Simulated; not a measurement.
# Se6Ga6, PBE: a self-consistent calculation at fixed positions

Program: an electronic-structure code (development build), plane waves with its own PAW datasets. The cell is a slab in vacuum. It was generated, and needn't be a real material.

## Input

Lengths are in Å, energies in eV and positions fractional. Keys for the starting density, mixing and convergence are left out.

```yaml
crystal:
  lattice:
    - [8.355864, 0.0, 0.0]
    - [-0.870687, -3.694278, 0.0]
    - [0.0, 0.0, 22.86185576]
  atoms:
    - { symbol: Se, position: [0.794216, 0.426397, 0.48805098] }
    - { symbol: Se, position: [0.048923, 0.489992, 0.35961898] }
    - { symbol: Se, position: [0.087916, 0.001386, 0.64695838] }
    - { symbol: Se, position: [0.494775, 0.731882, 0.60785736] }
    - { symbol: Ga, position: [0.384294, 0.707364, 0.50746497] }
    - { symbol: Ga, position: [0.434255, 0.182182, 0.33983437] }
    - { symbol: Ga, position: [0.643229, 0.281006, 0.59929836] }
    - { symbol: Ga, position: [0.899058, 0.429215, 0.66016563] }
    - { symbol: Se, position: [0.189048, 0.109965, 0.49694871] }
    - { symbol: Se, position: [0.633251, 0.811404, 0.34910928] }
    - { symbol: Ga, position: [0.607498, 0.828476, 0.45684186] }
    - { symbol: Ga, position: [0.229867, 0.065154, 0.40171593] }
kpoints:
  mp_grid: { grid: [3, 5, 1], shift: [0.0, 0.5, 0.0] }
magnetization:
  spin_polarized: false
scf:
  occupations: { method: fermi_dirac }
hamiltonian:
  pseudopotentials: { kind: paw }
  xc: pbe
basis:
  ecutwfc: 420
efield:
  axis: 3
  dipole_correction: true
  amplitude: 0.048
```

## Result

- Free energy: -55514.6882 eV per cell, -4626.2240 eV per atom (its zero depends on the PAW datasets)
- Energy extrapolated to zero smearing: -55514.6472 eV per cell
- Valence electrons: 174
- k-points at the start of the run: 8
- Spin: not polarised

Electrons near each atom are the smooth valence density's integral over a sphere (radii in Å: Se 1.40, Ga 1.40). The spheres may overlap, only waves up to 11 Å⁻¹ are summed, and the values aren't ionic charges.

| Atom | Electrons |
|---|---|
| Se 1 | 14.92 |
| Se 2 | 14.89 |
| Se 3 | 14.95 |
| Se 4 | 15.27 |
| Ga 5 | 12.35 |
| Ga 6 | 12.09 |
| Ga 7 | 12.29 |
| Ga 8 | 11.94 |
| Se 9 | 15.17 |
| Se 10 | 15.03 |
| Ga 11 | 12.28 |
| Ga 12 | 12.41 |

Long-wave Fourier components of the smooth valence density, as its integral over the cell times exp(-iG·r), in electrons:

| h k l | d, Å | Re | Im |
|---|---|---|---|
| 0 0 1 | 22.862 | -133 | -6.84 |
| 0 0 2 | 11.431 | 42.6 | 8.08 |
| 1 0 0 | 8.133 | -13.8 | -2.04 |
| 1 0 1 | 7.663 | 7.37 | 14.4 |
| 1 0 -1 | 7.663 | 21.8 | -9.10 |
| 0 0 3 | 7.621 | 29.3 | -4.10 |
| 1 0 2 | 6.627 | -4.18 | -9.94 |
| 1 0 -2 | 6.627 | -25.3 | 2.88 |
| 0 0 4 | 5.715 | -37.9 | 1.12 |
| 1 0 3 | 5.561 | 2.18 | -10.2 |
| 1 0 -3 | 5.561 | 18.8 | 16.4 |
| 1 0 4 | 4.676 | 0.65 | 25.6 |
| 1 0 -4 | 4.676 | -2.08 | -28.3 |
| 0 0 5 | 4.572 | -5.82 | -4.99 |

This state isn't known to be the ground state.
